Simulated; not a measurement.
# Re2GaPdSi2, PBE: a self-consistent calculation at fixed positions

Program: an electronic-structure code (development build), plane waves with its own PAW datasets. The cell is a crystal's, with a point defect. It was generated, and needn't be a real material.

## Input

Lengths are in Å, energies in eV and positions fractional. Keys for the starting density, mixing and convergence are left out.

```yaml
crystal:
  lattice:
    - [3.081393, 0.041439, 0.043378]
    - [0.041439, 3.278103, 0.066306]
    - [0.109375, 0.167186, 8.299833]
  atoms:
    - { symbol: Re, position: [0.79113, 0.784921, 0.721682] }
    - { symbol: Re, position: [0.200898, 0.209118, 0.299367] }
    - { symbol: Ga, position: [0.247326, 0.313858, 0.900539] }
    - { symbol: Pd, position: [0.8005, 0.748692, 0.060323] }
    - { symbol: Si, position: [0.765575, 0.852069, 0.413353] }
    - { symbol: Si, position: [0.283146, 0.202397, 0.580855] }
kpoints:
  mp_grid: { grid: [6, 6, 2], shift: [0.0, 0.0, 0.0] }
magnetization:
  spin_polarized: false
scf:
  occupations: { method: gaussian, width: 0.0165 }
  lower_state_search: "off"
hamiltonian:
  pseudopotentials: { kind: paw }
  xc: pbe
basis:
  ecutwfc: 420
```

## Result

- Free energy: -33761.7632 eV per cell, -5626.9605 eV per atom (its zero depends on the PAW datasets)
- Energy extrapolated to zero smearing: -33761.7630 eV per cell
- Valence electrons: 69
- k-points at the start of the run: 40
- Spin: not polarised

Electrons near each atom are the smooth valence density's integral over a sphere (radii in Å: Re 1.40, Ga 1.40, Pd 1.40, Si 1.40). The spheres may overlap, only waves up to 11 Å⁻¹ are summed, and the values aren't ionic charges.

| Atom | Electrons |
|---|---|
| Re 1 | 14.03 |
| Re 2 | 14.23 |
| Ga 3 | 12.48 |
| Pd 4 | 17.43 |
| Si 5 | 4.94 |
| Si 6 | 4.33 |

Long-wave Fourier components of the smooth valence density, as its integral over the cell times exp(-iG·r), in electrons:

| h k l | d, Å | Re | Im |
|---|---|---|---|
| 0 0 1 | 8.293 | 13.1 | 1.23 |
| 0 0 2 | 4.146 | -3.21 | 2.89 |
| 0 1 0 | 3.275 | 1.89 | 3.58 |
| 0 1 1 | 3.089 | -10.8 | 2.90 |
| 1 0 0 | 3.080 | 8.61 | 2.25 |
| 0 1 -1 | 3.006 | 0.47 | 7.80 |
| 1 0 1 | 2.912 | -2.28 | 2.10 |
| 1 0 -1 | 2.862 | 6.85 | 5.36 |
| 0 0 3 | 2.764 | 12.1 | -3.65 |
| 0 1 2 | 2.621 | 16.2 | 1.80 |
| 0 1 -2 | 2.522 | -22.8 | 6.16 |
| 1 0 2 | 2.504 | 18.3 | 2.14 |
| 1 0 -2 | 2.442 | -19.6 | 4.39 |
| 1 1 0 | 2.272 | -25.7 | 5.29 |

This state isn't known to be the ground state.
